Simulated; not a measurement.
# Pt3Bi3Na3, r2SCAN: a self-consistent calculation at fixed positions

Program: an electronic-structure code (development build), plane waves with its own PAW datasets. The cell is a known structure type with other elements put in, at an estimated volume. It was generated, and needn't be a real material.

## Input

Lengths are in Å, energies in eV and positions fractional. Keys for the starting density, mixing and convergence are left out.

```yaml
crystal:
  lattice:
    - [3.905971, 6.765336, 0.0]
    - [-3.905971, 6.765336, 0.0]
    - [0.0, 0.0, 4.629333]
  atoms:
    - { symbol: Pt, position: [0.4195, 0.5805, 0.0] }
    - { symbol: Pt, position: [0.5805, 0.0, 0.0] }
    - { symbol: Pt, position: [0.0, 0.4195, 0.0] }
    - { symbol: Bi, position: [0.0, 0.0, 0.0] }
    - { symbol: Na, position: [0.241, 0.0, 0.5] }
    - { symbol: Na, position: [0.0, 0.759, 0.5] }
    - { symbol: Na, position: [0.759, 0.241, 0.5] }
    - { symbol: Bi, position: [0.6667, 0.6666, 0.5] }
    - { symbol: Bi, position: [0.3333, 0.3334, 0.5] }
kpoints:
  mp_grid: { grid: [3, 3, 4], shift: [0.0, 0.0, 0.0] }
magnetization:
  spin_polarized: false
scf:
  occupations: { method: fermi_dirac, width: 0.1056 }
  lower_state_search: "off"
hamiltonian:
  pseudopotentials: { kind: paw }
  xc: r2scan
basis:
  ecutwfc: 500
```

## Result

- Free energy: -79306.5279 eV per cell, -8811.8364 eV per atom (its zero depends on the PAW datasets)
- Energy extrapolated to zero smearing: -79306.4347 eV per cell
- Valence electrons: 126
- k-points at the start of the run: 12
- Spin: not polarised

Electrons near each atom are the smooth valence density's integral over a sphere (radii in Å: Pt 1.40, Bi 1.40, Na 1.40). The spheres may overlap, only waves up to 11 Å⁻¹ are summed, and the values aren't ionic charges.

| Atom | Electrons |
|---|---|
| Pt 1 | 16.63 |
| Pt 2 | 16.63 |
| Pt 3 | 16.63 |
| Bi 4 | 12.85 |
| Na 5 | 8.34 |
| Na 6 | 8.33 |
| Na 7 | 8.33 |
| Bi 8 | 12.67 |
| Bi 9 | 12.67 |

Long-wave Fourier components of the smooth valence density, as its integral over the cell times exp(-iG·r), in electrons:

| h k l | d, Å | Re | Im |
|---|---|---|---|
| 0 1 0 | 6.765 | -2.96 | 0.00 |
| 1 0 0 | 6.765 | -2.94 | 0.00 |
| 1 1 0 | 6.765 | -2.94 | 0.00 |
| 0 0 1 | 4.629 | 9.56 | 0.00 |
| 1 2 0 | 3.906 | 7.31 | 10.5 |
| 1 -1 0 | 3.906 | 7.31 | 10.5 |
| 2 1 0 | 3.906 | 7.31 | -10.5 |
| 0 1 1 | 3.821 | 1.71 | 0.00 |
| 0 1 -1 | 3.821 | 1.71 | 0.00 |
| 1 0 1 | 3.821 | 1.70 | 0.00 |
| 1 0 -1 | 3.821 | 1.70 | 0.00 |
| 1 1 1 | 3.821 | 1.70 | 0.00 |
| 1 1 -1 | 3.821 | 1.70 | 0.00 |
| 0 2 0 | 3.383 | 18.1 | 0.00 |

This state isn't known to be the ground state.
